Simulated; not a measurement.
# Au, PBE: a self-consistent calculation at fixed positions

Program: an electronic-structure code (development build), plane waves with its own PAW datasets. The system is an isolated atom, molecule or cluster in a periodic box.

## Input

Lengths are in Å, energies in eV and positions fractional. Keys for the starting density, mixing and convergence are left out.

```yaml
crystal:
  lattice:
    - [8.88507, 0.0, 0.0]
    - [0.0, 9.09485, 0.0]
    - [0.0, 0.0, 10.496756]
  atoms:
    - { symbol: Au, position: [0.536719, 0.545625, 0.598839] }
kpoints:
  mp_grid: { grid: [1, 1, 1], shift: [0.0, 0.0, 0.0] }
magnetization:
  spin_polarized: false
scf:
  occupations: { method: fermi_dirac }
  lower_state_search: "off"
hamiltonian:
  pseudopotentials: { kind: paw }
  xc: pbe
basis:
  ecutwfc: 420
```

## Result

- Free energy: -13146.2455 eV per cell, -13146.2455 eV per atom (its zero depends on the PAW datasets)
- Energy extrapolated to zero smearing: -13146.1761 eV per cell
- Valence electrons: 19
- k-points at the start of the run: 1
- Spin: not polarised

Electrons near each atom are the smooth valence density's integral over a sphere (radii in Å: Au 1.40). The spheres may overlap, only waves up to 11 Å⁻¹ are summed, and the values aren't ionic charges.

| Atom | Electrons |
|---|---|
| Au 1 | 17.55 |

Long-wave Fourier components of the smooth valence density, as its integral over the cell times exp(-iG·r), in electrons:

| h k l | d, Å | Re | Im |
|---|---|---|---|
| 0 0 1 | 10.497 | -14.8 | 10.6 |
| 0 1 0 | 9.095 | -17.2 | 5.07 |
| 1 0 0 | 8.885 | -17.4 | 4.09 |
| 0 1 1 | 6.874 | 10.6 | -13.5 |
| 0 1 -1 | 6.874 | 16.2 | 5.64 |
| 1 0 1 | 6.782 | 11.3 | -12.9 |
| 1 0 -1 | 6.782 | 15.8 | 6.51 |
| 1 1 0 | 6.356 | 14.7 | -8.35 |
| 1 -1 0 | 6.356 | 16.9 | 0.94 |
| 1 1 1 | 5.437 | -6.80 | 14.7 |
| 1 1 -1 | 5.437 | -16.1 | -1.68 |
| 1 -1 1 | 5.437 | -13.7 | 8.68 |
| 1 -1 -1 | 5.437 | -12.6 | -10.2 |
| 0 0 2 | 5.248 | 5.18 | -15.2 |

This state isn't known to be the ground state.
